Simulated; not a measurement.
# Ge2Fe2La, r2SCAN: a self-consistent calculation at fixed positions

Program: an electronic-structure code (development build), plane waves with its own PAW datasets. The cell is a known structure type with other elements put in, then strained and with its atoms displaced. It was generated, and needn't be a real material.

## Input

Lengths are in Å, energies in eV and positions fractional. Keys for the starting density, mixing and convergence are left out.

```yaml
crystal:
  lattice:
    - [0.050686, 4.16408, -0.051971]
    - [4.061574, 0.050686, 0.029961]
    - [2.016571, 2.176002, -5.41285]
  atoms:
    - { symbol: Ge, position: [0.420445, 0.426763, 0.212915] }
    - { symbol: Ge, position: [0.591931, 0.601856, 0.78126] }
    - { symbol: Fe, position: [0.771585, 0.280475, 0.524304] }
    - { symbol: Fe, position: [0.200375, 0.729992, 0.509784] }
    - { symbol: La, position: [0.984734, 0.963216, 0.008655] }
kpoints:
  mp_grid: { grid: [5, 5, 4], shift: [0.0, 0.0, 0.5] }
magnetization:
  spin_polarized: false
scf:
  occupations: { method: fermi_dirac }
  lower_state_search: "off"
hamiltonian:
  pseudopotentials: { kind: paw }
  xc: r2scan
basis:
  ecutwfc: 500
```

## Result

- Free energy: -23841.5062 eV per cell, -4768.3012 eV per atom (its zero depends on the PAW datasets)
- Energy extrapolated to zero smearing: -23841.3919 eV per cell
- Valence electrons: 71
- k-points at the start of the run: 50
- Spin: not polarised

Electrons near each atom are the smooth valence density's integral over a sphere (radii in Å: Ge 1.40, Fe 1.40, La 1.40). The spheres may overlap, only waves up to 11 Å⁻¹ are summed, and the values aren't ionic charges.

| Atom | Electrons |
|---|---|
| Ge 1 | 13.27 |
| Ge 2 | 13.39 |
| Fe 3 | 15.63 |
| Fe 4 | 15.59 |
| La 5 | 8.28 |

Long-wave Fourier components of the smooth valence density, as its integral over the cell times exp(-iG·r), in electrons:

| h k l | d, Å | Re | Im |
|---|---|---|---|
| 0 0 1 | 5.400 | -15.5 | 2.74 |
| 1 0 1 | 3.917 | -16.3 | 0.70 |
| 1 0 0 | 3.851 | -7.43 | 1.80 |
| 0 1 0 | 3.820 | -17.2 | 3.13 |
| 0 1 1 | 3.782 | -4.34 | 1.36 |
| 1 1 1 | 2.943 | 1.49 | 0.06 |
| 1 -1 0 | 2.871 | 0.37 | -2.24 |
| 1 0 2 | 2.758 | 20.6 | -0.92 |
| 0 1 -1 | 2.714 | 11.5 | 0.47 |
| 0 0 2 | 2.700 | 7.38 | -5.54 |
| 1 0 -1 | 2.689 | 5.19 | -0.59 |
| 0 1 2 | 2.674 | 8.04 | 1.18 |
| 1 1 2 | 2.592 | 20.2 | -2.22 |
| 1 1 0 | 2.577 | 30.1 | 0.94 |

This state isn't known to be the ground state.
